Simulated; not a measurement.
# Zn5La, a composed functional: a self-consistent calculation at fixed positions

Program: an electronic-structure code (development build), plane waves with its own PAW datasets. The cell is a known structure type with other elements put in, at an estimated volume. It was generated, and needn't be a real material.

## Input

Lengths are in Å, energies in eV and positions fractional. Keys for the starting density, mixing and convergence are left out.

```yaml
crystal:
  lattice:
    - [2.679287, 4.64066, 0.0]
    - [-2.679287, 4.64066, 0.0]
    - [0.0, 0.0, 4.528693]
  atoms:
    - { symbol: Zn, position: [0.5, 0.5, 0.5] }
    - { symbol: Zn, position: [0.5, 0.0, 0.5] }
    - { symbol: Zn, position: [0.0, 0.5, 0.5] }
    - { symbol: Zn, position: [0.3333, 0.3334, 0.0] }
    - { symbol: Zn, position: [0.6666, 0.6667, 0.0] }
    - { symbol: La, position: [0.0, 0.0, 0.0] }
kpoints:
  mp_grid: { grid: [2, 2, 2], shift: [0, 0, 0] }
magnetization:
  spin_polarized: false
scf:
  occupations: { method: fermi_dirac }
hamiltonian:
  pseudopotentials: { kind: paw }
  xc:
    exchange: pbe
    correlation: pbe
    exx: { coeff: 0.315, omega: 0.165 }
basis:
  ecutwfc: 420
```

## Result

The hybrid ran on the mesh above. Its free energy and density were then corrected to a 4×4×4 mesh, by adding the change that a PBE run showed between the two meshes.

- Free energy: -22852.3924 eV per cell, -3808.7321 eV per atom (its zero depends on the PAW datasets)
- Valence electrons: 71
- k-points at the start of the run: 6
- Spin: not polarised

Electrons near each atom are the smooth valence density's integral over a sphere (radii in Å: Zn 1.40, La 1.40). The spheres may overlap, only waves up to 11 Å⁻¹ are summed, and the values aren't ionic charges.

| Atom | Electrons |
|---|---|
| Zn 1 | 11.32 |
| Zn 2 | 11.31 |
| Zn 3 | 11.31 |
| Zn 4 | 11.33 |
| Zn 5 | 11.33 |
| La 6 | 8.13 |

Long-wave Fourier components of the smooth valence density, as its integral over the cell times exp(-iG·r), in electrons:

| h k l | d, Å | Re | Im |
|---|---|---|---|
| 0 1 0 | 4.641 | -13.5 | 0.00 |
| 1 0 0 | 4.641 | -13.5 | 0.00 |
| 1 1 0 | 4.641 | -13.5 | 0.00 |
| 0 0 1 | 4.529 | -3.48 | 0.00 |
| 0 1 1 | 3.241 | 4.37 | 0.00 |
| 0 1 -1 | 3.241 | 4.37 | 0.00 |
| 1 0 1 | 3.241 | 4.37 | 0.00 |
| 1 0 -1 | 3.241 | 4.37 | 0.00 |
| 1 1 1 | 3.241 | 4.37 | 0.00 |
| 1 1 -1 | 3.241 | 4.37 | 0.00 |
| 1 -1 0 | 2.679 | 11.0 | 0.01 |
| 1 2 0 | 2.679 | 11.0 | -0.01 |
| 2 1 0 | 2.679 | 11.0 | 0.01 |
| 0 2 0 | 2.320 | 16.6 | 0.00 |

This state isn't known to be the ground state.
